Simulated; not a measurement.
# AsSc2P2, r2SCAN: a self-consistent calculation at fixed positions

Program: an electronic-structure code (development build), plane waves with its own PAW datasets. The cell is a known structure type with other elements put in, at an estimated volume. It was generated, and needn't be a real material.

## Input

Lengths are in Å, energies in eV and positions fractional. Keys for the starting density, mixing and convergence are left out.

```yaml
crystal:
  lattice:
    - [0.0, 3.927226, 0.0]
    - [3.927226, 0.0, 0.0]
    - [1.963613, 1.963613, -6.301994]
  atoms:
    - { symbol: As, position: [0.0, 0.0, 0.0] }
    - { symbol: Sc, position: [0.34759, 0.34759, 0.30482] }
    - { symbol: Sc, position: [0.65241, 0.65241, 0.69518] }
    - { symbol: P, position: [0.13816, 0.13816, 0.72368] }
    - { symbol: P, position: [0.86184, 0.86184, 0.27632] }
kpoints:
  mp_grid: { grid: [5, 5, 3], shift: [0.5, 0.5, 0.0] }
magnetization:
  spin_polarized: false
scf:
  occupations: { method: methfessel_paxton, width: 0.247 }
  lower_state_search: "off"
hamiltonian:
  pseudopotentials: { kind: paw }
  xc: r2scan
basis:
  ecutwfc: 500
```

## Result

- Free energy: -10659.9535 eV per cell, -2131.9907 eV per atom (its zero depends on the PAW datasets)
- Energy extrapolated to zero smearing: -10659.9578 eV per cell
- Valence electrons: 47
- k-points at the start of the run: 24
- Spin: not polarised

Electrons near each atom are the smooth valence density's integral over a sphere (radii in Å: As 1.40, Sc 1.40, P 1.39). The spheres may overlap, only waves up to 11 Å⁻¹ are summed, and the values aren't ionic charges.

| Atom | Electrons |
|---|---|
| As 1 | 15.59 |
| Sc 2 | 9.48 |
| Sc 3 | 9.48 |
| P 4 | 6.07 |
| P 5 | 6.07 |

Long-wave Fourier components of the smooth valence density, as its integral over the cell times exp(-iG·r), in electrons:

| h k l | d, Å | Re | Im |
|---|---|---|---|
| 0 0 1 | 6.302 | 5.75 | 0.00 |
| 0 1 0 | 3.749 | 6.26 | 0.00 |
| 0 1 1 | 3.749 | 6.26 | 0.00 |
| 1 0 0 | 3.749 | 6.26 | 0.00 |
| 1 0 1 | 3.749 | 6.26 | 0.00 |
| 0 0 2 | 3.151 | -3.42 | 0.00 |
| 0 1 2 | 2.869 | 18.6 | 0.00 |
| 0 1 -1 | 2.869 | 18.6 | 0.00 |
| 1 0 2 | 2.869 | 18.6 | 0.00 |
| 1 0 -1 | 2.869 | 18.6 | 0.00 |
| 1 1 1 | 2.777 | 24.3 | 0.00 |
| 1 -1 0 | 2.777 | 24.3 | 0.00 |
| 1 1 0 | 2.541 | 5.00 | 0.00 |
| 1 1 2 | 2.541 | 5.01 | 0.00 |

This state isn't known to be the ground state.
